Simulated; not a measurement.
# Cu2Sc2O4, r2SCAN +U: a self-consistent calculation at fixed positions

Program: an electronic-structure code (development build), plane waves with its own PAW datasets. The cell matches entry 4000156 of the Crystallography Open Database, at 1.032 times its volume per atom.

## Input

Lengths are in Å, energies in eV and positions fractional. Keys for the starting density, mixing and convergence are left out.

```yaml
crystal:
  lattice:
    - [3.24801061, 0.0, 0.0]
    - [-1.6240053, 2.81286448, 0.0]
    - [0.0, 0.0, 11.50403607]
  atoms:
    - { symbol: Cu, position: [0.3333, 0.6667, 0.25] }
    - { symbol: Cu, position: [0.6666, 0.3333, 0.75] }
    - { symbol: Sc, position: [0.0, 0.0, 0.5] }
    - { symbol: Sc, position: [0.0, 0.0, 0.0] }
    - { symbol: O, position: [0.3333, 0.6667, 0.08928] }
    - { symbol: O, position: [0.6666, 0.3333, 0.58928] }
    - { symbol: O, position: [0.3333, 0.6667, 0.41072] }
    - { symbol: O, position: [0.6667, 0.3334, 0.91072] }
kpoints:
  mp_grid: { grid: [6, 6, 2], shift: [0.0, 0.0, 0.0] }
magnetization:
  spin_polarized: false
scf:
  occupations: { method: fermi_dirac }
hamiltonian:
  pseudopotentials: { kind: paw }
  xc: r2scan
  hubbard:
    projectors: all-electron-ortho-atomic
    sites: [{ species: Cu, l: d, u_eff: 4.48 }]
basis:
  ecutwfc: 500
```

## Result

- Free energy: -19827.1331 eV per cell, -2478.3916 eV per atom (its zero depends on the PAW datasets)
- Energy extrapolated to zero smearing: -19827.1331 eV per cell
- Valence electrons: 84
- k-points at the start of the run: 40
- Spin: not polarised

Electrons near each atom are the smooth valence density's integral over a sphere (radii in Å: Cu 1.40, Sc 1.40, O 0.95). The spheres may overlap, only waves up to 11 Å⁻¹ are summed, and the values aren't ionic charges.

| Atom | Electrons |
|---|---|
| Cu 1 | 18.92 |
| Cu 2 | 18.92 |
| Sc 3 | 9.83 |
| Sc 4 | 9.83 |
| O 5 | 5.79 |
| O 6 | 5.79 |
| O 7 | 5.79 |
| O 8 | 5.79 |

Eigenvalues of the Hubbard occupation matrices (for one spin):

- Cu 1 3d: 0.89 1.00 1.00 1.00 1.00
- Cu 2 3d: 0.89 1.00 1.00 1.00 1.00

Long-wave Fourier components of the smooth valence density, as its integral over the cell times exp(-iG·r), in electrons:

| h k l | d, Å | Re | Im |
|---|---|---|---|
| 0 0 2 | 5.752 | -7.10 | 0.00 |
| 0 0 4 | 2.876 | 29.9 | 0.00 |
| 0 1 0 | 2.813 | -11.0 | 0.00 |
| 1 0 0 | 2.813 | -11.0 | -0.01 |
| 1 -1 0 | 2.813 | -11.0 | -0.01 |
| 0 1 1 | 2.732 | 32.0 | 0.00 |
| 0 1 -1 | 2.732 | -32.0 | 0.00 |
| 1 0 1 | 2.732 | -32.0 | -0.01 |
| 1 0 -1 | 2.732 | 32.0 | 0.01 |
| 1 -1 1 | 2.732 | 32.0 | 0.01 |
| 1 -1 -1 | 2.732 | -32.0 | -0.01 |
| 0 1 2 | 2.527 | 20.6 | 0.00 |
| 0 1 -2 | 2.527 | 20.6 | 0.00 |
| 1 0 2 | 2.527 | 20.6 | 0.01 |

This state isn't known to be the ground state.
